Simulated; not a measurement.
# S4Ba2Nb2, a composed functional: a self-consistent calculation at fixed positions

Program: an electronic-structure code (development build), plane waves with its own PAW datasets. The cell is a known structure type with other elements put in, then strained and with its atoms displaced. It was generated, and needn't be a real material.

## Input

Lengths are in Å, energies in eV and positions fractional. Keys for the starting density, mixing and convergence are left out.

```yaml
crystal:
  lattice:
    - [1.774901, 2.857582, -0.078686]
    - [-1.781602, 2.861451, 0.036777]
    - [-0.559886, -0.117328, 16.01682]
  atoms:
    - { symbol: S, position: [0.363169, 0.428177, 0.160269] }
    - { symbol: S, position: [0.647623, 0.701506, 0.642227] }
    - { symbol: S, position: [0.329626, 0.318238, 0.344743] }
    - { symbol: S, position: [0.678376, 0.653989, 0.854127] }
    - { symbol: Ba, position: [0.921988, 0.01714, 0.997663] }
    - { symbol: Ba, position: [0.930844, 0.073847, 0.507754] }
    - { symbol: Nb, position: [0.986035, 0.997531, 0.242532] }
    - { symbol: Nb, position: [0.009032, 0.052165, 0.740006] }
kpoints:
  mp_grid: { grid: [6, 6, 2], shift: [0.5, 0.5, 0.5] }
magnetization:
  spin_polarized: false
scf:
  occupations: { method: methfessel_paxton, width: 0.0164 }
  lower_state_search: "off"
hamiltonian:
  pseudopotentials: { kind: paw }
  xc: { exchange: r2scan, correlation: pbesol }
basis:
  ecutwfc: 500
```

## Result

- Free energy: -24734.1548 eV per cell, -3091.7693 eV per atom (its zero depends on the PAW datasets)
- Energy extrapolated to zero smearing: -24734.1547 eV per cell
- Valence electrons: 70
- k-points at the start of the run: 36
- Spin: not polarised

Electrons near each atom are the smooth valence density's integral over a sphere (radii in Å: S 1.32, Ba 1.40, Nb 1.40). The spheres may overlap, only waves up to 11 Å⁻¹ are summed, and the values aren't ionic charges.

| Atom | Electrons |
|---|---|
| S 1 | 5.80 |
| S 2 | 5.66 |
| S 3 | 5.52 |
| S 4 | 5.48 |
| Ba 5 | 7.59 |
| Ba 6 | 7.61 |
| Nb 7 | 11.57 |
| Nb 8 | 11.19 |

Long-wave Fourier components of the smooth valence density, as its integral over the cell times exp(-iG·r), in electrons:

| h k l | d, Å | Re | Im |
|---|---|---|---|
| 0 0 1 | 15.989 | -0.45 | 0.02 |
| 0 0 2 | 7.995 | -13.3 | -3.01 |
| 0 0 3 | 5.330 | 0.33 | 3.74 |
| 0 0 4 | 3.997 | 15.3 | 3.07 |
| 0 0 5 | 3.198 | 0.29 | 0.99 |
| 0 1 0 | 3.020 | 13.8 | -2.86 |
| 1 0 0 | 3.012 | 13.8 | 3.39 |
| 1 0 -1 | 2.996 | 6.24 | 0.03 |
| 0 1 1 | 2.995 | -5.23 | 2.64 |
| 0 1 -1 | 2.941 | 3.33 | 0.84 |
| 1 0 1 | 2.926 | -6.14 | 1.00 |
| 1 0 -2 | 2.881 | -5.63 | 4.09 |
| 0 1 2 | 2.873 | -3.62 | -0.58 |
| 1 1 0 | 2.859 | 14.7 | -0.43 |

This state isn't known to be the ground state.
